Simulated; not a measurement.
# Ge4O2N4, r2SCAN: a self-consistent calculation at fixed positions

Program: an electronic-structure code (development build), plane waves with its own PAW datasets. The cell is a crystal's, with a point defect. It was generated, and needn't be a real material. It carries a charge of -1 e.

## Input

Lengths are in Å, energies in eV and positions fractional. Keys for the starting density, mixing and convergence are left out.

```yaml
crystal:
  lattice:
    - [4.872226, 2.937637, -0.008129]
    - [4.7841, -2.794878, -0.022105]
    - [0.016576, -0.012412, -5.143979]
  atoms:
    - { symbol: Ge, position: [0.312282, 0.025749, 0.651425] }
    - { symbol: Ge, position: [0.678676, 0.974064, 0.141641] }
    - { symbol: O, position: [0.985996, 0.667304, 0.64059] }
    - { symbol: Ge, position: [0.021368, 0.318201, 0.136237] }
    - { symbol: "N", position: [0.336339, 0.057364, 0.294261] }
    - { symbol: "N", position: [0.665894, 0.934662, 0.79836] }
    - { symbol: "N", position: [0.951046, 0.661782, 0.304298] }
    - { symbol: "N", position: [0.061774, 0.327223, 0.799863] }
    - { symbol: Ge, position: [0.261609, 0.738421, 0.769861] }
    - { symbol: O, position: [0.735841, 0.263535, 0.265447] }
kpoints:
  mp_grid: { grid: [4, 4, 4], shift: [0.0, 0.5, 0.0] }
magnetization:
  spin_polarized: false
scf:
  occupations: { method: fermi_dirac }
  lower_state_search: "off"
hamiltonian:
  pseudopotentials: { kind: paw }
  xc: r2scan
total_charge: -1
basis:
  ecutwfc: 500
```

## Result

- Free energy: -19866.7387 eV per cell, -1986.6739 eV per atom (its zero depends on the PAW datasets)
- Energy extrapolated to zero smearing: -19866.6759 eV per cell
- Valence electrons: 89
- k-points at the start of the run: 32
- Spin: not polarised

Electrons near each atom are the smooth valence density's integral over a sphere (radii in Å: Ge 1.40, O 0.95, N 1.02). The spheres may overlap, only waves up to 11 Å⁻¹ are summed, and the values aren't ionic charges.

| Atom | Electrons |
|---|---|
| Ge 1 | 14.78 |
| Ge 2 | 14.09 |
| O 3 | 5.51 |
| Ge 4 | 14.19 |
| N 5 | 5.08 |
| N 6 | 4.88 |
| N 7 | 4.83 |
| N 8 | 5.08 |
| Ge 9 | 13.78 |
| O 10 | 5.69 |

Long-wave Fourier components of the smooth valence density, as the integral over the cell of the density times exp(-iG·r), in electrons:

| h k l | d, Å | Re | Im |
|---|---|---|---|
| 0 0 1 | 5.144 | 5.94 | 2.12 |
| 1 0 0 | 4.994 | 9.61 | -8.25 |
| 0 1 0 | 4.864 | 18.1 | 0.36 |
| 1 1 0 | 4.826 | -18.2 | -6.13 |
| 1 0 -1 | 3.585 | -22.1 | 13.7 |
| 1 0 1 | 3.581 | 28.1 | 5.32 |
| 0 1 1 | 3.547 | -20.0 | -4.50 |
| 1 1 1 | 3.531 | 2.83 | 9.79 |
| 0 1 -1 | 3.521 | 18.3 | -7.86 |
| 1 1 -1 | 3.508 | -6.29 | -5.54 |
| 1 -1 0 | 2.865 | -25.1 | 5.69 |
| 2 1 0 | 2.842 | -26.6 | -9.20 |
| 1 2 0 | 2.770 | -27.4 | 8.16 |
| 0 0 2 | 2.572 | -29.1 | -19.4 |

This state isn't known to be the ground state.
